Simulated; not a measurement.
# SeHg, a composed functional: a self-consistent calculation at fixed positions

Program: an electronic-structure code (development build), plane waves with its own PAW datasets. The cell matches entry 1538663 of the Crystallography Open Database, at 0.986 times its volume per atom.

## Input

Lengths are in Å, energies in eV and positions fractional. Keys for the starting density, mixing and convergence are left out.

```yaml
crystal:
  lattice:
    - [0.0, 3.02432242, 3.02432242]
    - [3.02432242, 0.0, 3.02432242]
    - [3.02432242, 3.02432242, 0.0]
  atoms:
    - { symbol: Se, position: [0.25, 0.25, 0.25] }
    - { symbol: Hg, position: [0.0, 0.0, 0.0] }
kpoints:
  mp_grid: { grid: [5, 5, 5], shift: [0.0, 0.0, 0.0] }
magnetization:
  spin_polarized: false
scf:
  occupations: { method: fermi_dirac }
  lower_state_search: "off"
hamiltonian:
  pseudopotentials: { kind: paw }
  xc: { exchange: b88, correlation: lda }
basis:
  ecutwfc: 420
```

## Result

- Free energy: -19468.8001 eV per cell, -9734.4000 eV per atom (its zero depends on the PAW datasets)
- Energy extrapolated to zero smearing: -19468.7979 eV per cell
- Valence electrons: 36
- k-points at the start of the run: 10
- Spin: not polarised

Electrons near each atom are the smooth valence density's integral over a sphere (radii in Å: Se 1.40, Hg 1.40). The spheres may overlap, only waves up to 11 Å⁻¹ are summed, and the values aren't ionic charges.

| Atom | Electrons |
|---|---|
| Se 1 | 15.13 |
| Hg 2 | 18.69 |

Long-wave Fourier components of the smooth valence density, as its integral over the cell times exp(-iG·r), in electrons:

| h k l | d, Å | Re | Im |
|---|---|---|---|
| 0 1 0 | 3.492 | 14.0 | -11.9 |
| 1 0 0 | 3.492 | 14.0 | -11.9 |
| 0 0 1 | 3.492 | 14.0 | -11.9 |
| 1 1 1 | 3.492 | 14.0 | 11.9 |
| 0 1 1 | 3.024 | 1.63 | 0.00 |
| 1 0 1 | 3.024 | 1.63 | 0.00 |
| 1 1 0 | 3.024 | 1.63 | 0.00 |
| 0 1 -1 | 2.139 | 16.9 | 0.00 |
| 1 0 -1 | 2.139 | 16.9 | 0.00 |
| 1 1 2 | 2.139 | 16.9 | 0.00 |
| 1 2 1 | 2.139 | 16.9 | 0.00 |
| 1 -1 0 | 2.139 | 16.9 | 0.00 |
| 2 1 1 | 2.139 | 16.9 | 0.00 |
| 0 2 1 | 1.824 | 6.63 | 7.06 |

This state isn't known to be the ground state.
